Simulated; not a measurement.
# Tb3Yb3Tl3, r2SCAN +U: a self-consistent calculation at fixed positions

Program: an electronic-structure code (development build), plane waves with its own PAW datasets. The cell is a known structure type with other elements put in, then strained and with its atoms displaced. It was generated, and needn't be a real material.

## Input

Lengths are in Å, energies in eV and positions fractional. Keys for the starting density, mixing and convergence are left out.

```yaml
crystal:
  lattice:
    - [3.73036, 6.897569, -0.095549]
    - [-4.034601, 7.073223, 0.062775]
    - [-0.077028, -0.009206, 3.756418]
  atoms:
    - { symbol: Tb, position: [0.58035, 0.420851, 0.495913], spin: 6.0 }
    - { symbol: Tb, position: [0.416116, 0.996462, 0.476642], spin: -6.0 }
    - { symbol: Tb, position: [0.993952, 0.602107, 0.512573], spin: 6.0 }
    - { symbol: Yb, position: [0.991639, 0.008051, 0.504423], spin: -1.0 }
    - { symbol: Tl, position: [0.24793, 0.751222, 0.031615] }
    - { symbol: Tl, position: [0.761008, 0.000639, 0.999253] }
    - { symbol: Tl, position: [0.999733, 0.248181, 0.987743] }
    - { symbol: Yb, position: [0.332914, 0.33696, 0.000871], spin: 1.0 }
    - { symbol: Yb, position: [0.656965, 0.667285, 0.982934], spin: -1.0 }
kpoints:
  mp_grid: { grid: [3, 3, 5], shift: [0.0, 0.0, 0.0] }
magnetization:
  spin_polarized: true
scf:
  occupations: { method: fermi_dirac }
hamiltonian:
  pseudopotentials: { kind: paw }
  xc: r2scan
  hubbard:
    projectors: all-electron-ortho-atomic
    sites:
      - { species: Tb, l: f, u: 7.36, j: 0.44 }
      - { species: Yb, l: f, u: 5.18, j: 0.68 }
basis:
  ecutwfc: 500
```

## Result

- Free energy: -105659.0605 eV per cell, -11739.8956 eV per atom (its zero depends on the PAW datasets)
- Energy extrapolated to zero smearing: -105658.9551 eV per cell
- Valence electrons: 168
- k-points at the start of the run: 23
- Spin: collinear
- Total spin moment of the cell: about 6.5 μB

Electrons near each atom are the smooth valence density's integral over a sphere (radii in Å: Tb 1.40, Yb 1.40, Tl 1.40). The spheres may overlap, only waves up to 11 Å⁻¹ are summed, and the values aren't ionic charges. The spin moments are the program's own, from other spheres that don't overlap.

| Atom | Electrons | Spin moment, μB |
|---|---|---|
| Tb 1 | 16.90 | 6.32 |
| Tb 2 | 16.87 | -6.37 |
| Tb 3 | 16.87 | 6.30 |
| Yb 4 | 22.68 | 0.01 |
| Tl 5 | 11.67 | 0.00 |
| Tl 6 | 11.68 | 0.00 |
| Tl 7 | 11.62 | -0.01 |
| Yb 8 | 22.42 | 0.02 |
| Yb 9 | 22.46 | 0.01 |

Long-wave Fourier components of the smooth valence density, as its integral over the cell times exp(-iG·r), in electrons:

| h k l | d, Å | Re | Im |
|---|---|---|---|
| 1 1 0 | 6.980 | 2.42 | 0.33 |
| 0 1 0 | 6.911 | -0.30 | 1.57 |
| 1 0 0 | 6.654 | -1.34 | 0.73 |
| 1 2 0 | 4.071 | 29.5 | -10.2 |
| 2 1 0 | 3.914 | 31.0 | 12.6 |
| 1 -1 0 | 3.877 | 33.0 | -5.60 |
| 0 0 1 | 3.754 | 3.89 | 0.15 |
| 2 2 0 | 3.490 | 12.8 | -0.37 |
| 0 2 0 | 3.455 | 15.7 | -2.43 |
| 0 1 1 | 3.346 | -19.0 | -3.61 |
| 2 0 0 | 3.327 | 19.1 | 2.95 |
| 1 0 -1 | 3.324 | -14.2 | -4.64 |
| 1 1 -1 | 3.315 | -18.0 | 0.64 |
| 1 1 1 | 3.298 | -16.3 | -2.13 |

This state isn't known to be the ground state. An open f shell has many self-consistent states, and a run often ends in a higher one.
